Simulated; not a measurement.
# Mn4Ge4Y4, r2SCAN: a self-consistent calculation at fixed positions

Program: an electronic-structure code (development build), plane waves with its own PAW datasets. The cell matches entry 1533963 of the Crystallography Open Database, at 0.991 times its volume per atom.

## Input

Lengths are in Å, energies in eV and positions fractional. Keys for the starting density, mixing and convergence are left out.

```yaml
crystal:
  lattice:
    - [7.021919, 0.0, 0.0]
    - [0.0, 4.094707, 0.0]
    - [0.0, 0.0, 8.145546]
  atoms:
    - { symbol: Mn, position: [0.151, 0.25, 0.053] }
    - { symbol: Mn, position: [0.349, 0.75, 0.553] }
    - { symbol: Mn, position: [0.651, 0.25, 0.447] }
    - { symbol: Mn, position: [0.849, 0.75, 0.947] }
    - { symbol: Ge, position: [0.271, 0.25, 0.369] }
    - { symbol: Ge, position: [0.229, 0.75, 0.869] }
    - { symbol: Ge, position: [0.771, 0.25, 0.131] }
    - { symbol: Ge, position: [0.729, 0.75, 0.631] }
    - { symbol: "Y", position: [0.024, 0.25, 0.683] }
    - { symbol: "Y", position: [0.476, 0.75, 0.183] }
    - { symbol: "Y", position: [0.524, 0.25, 0.817] }
    - { symbol: "Y", position: [0.976, 0.75, 0.317] }
kpoints:
  mp_grid: { grid: [3, 5, 3], shift: [0.0, 0.5, 0.5] }
magnetization:
  spin_polarized: false
scf:
  occupations: { method: fermi_dirac }
  lower_state_search: "off"
hamiltonian:
  pseudopotentials: { kind: paw }
  xc: r2scan
basis:
  ecutwfc: 500
```

## Result

- Free energy: -48267.7749 eV per cell, -4022.3146 eV per atom (its zero depends on the PAW datasets)
- Energy extrapolated to zero smearing: -48267.4821 eV per cell
- Valence electrons: 160
- k-points at the start of the run: 12
- Spin: not polarised

Electrons near each atom are the smooth valence density's integral over a sphere (radii in Å: Mn 1.40, Ge 1.40, Y 1.40). The spheres may overlap, only waves up to 11 Å⁻¹ are summed, and the values aren't ionic charges.

| Atom | Electrons |
|---|---|
| Mn 1 | 14.33 |
| Mn 2 | 14.33 |
| Mn 3 | 14.33 |
| Mn 4 | 14.33 |
| Ge 5 | 13.16 |
| Ge 6 | 13.16 |
| Ge 7 | 13.16 |
| Ge 8 | 13.16 |
| Y 9 | 8.89 |
| Y 10 | 8.89 |
| Y 11 | 8.89 |
| Y 12 | 8.89 |

Long-wave Fourier components of the smooth valence density, as the integral over the cell of the density times exp(-iG·r), in electrons:

| h k l | d, Å | Re | Im |
|---|---|---|---|
| 1 0 1 | 5.319 | 19.9 | 0.00 |
| 1 0 -1 | 5.319 | 19.9 | 0.00 |
| 0 0 2 | 4.073 | 16.2 | 0.00 |
| 0 1 1 | 3.659 | -23.4 | 0.00 |
| 0 1 -1 | 3.659 | 23.4 | 0.00 |
| 1 0 2 | 3.523 | 16.2 | 0.00 |
| 1 0 -2 | 3.523 | -16.2 | 0.00 |
| 2 0 0 | 3.511 | -31.9 | 0.00 |
| 1 1 1 | 3.244 | -4.89 | 0.00 |
| 1 1 -1 | 3.244 | -4.89 | 0.00 |
| 1 -1 1 | 3.244 | 4.89 | 0.00 |
| 1 -1 -1 | 3.244 | 4.89 | 0.00 |
| 2 0 1 | 3.224 | 0.53 | 0.00 |
| 2 0 -1 | 3.224 | -0.53 | 0.00 |

This state isn't known to be the ground state. Spin polarisation was switched off, and a magnetic state may lie much lower.
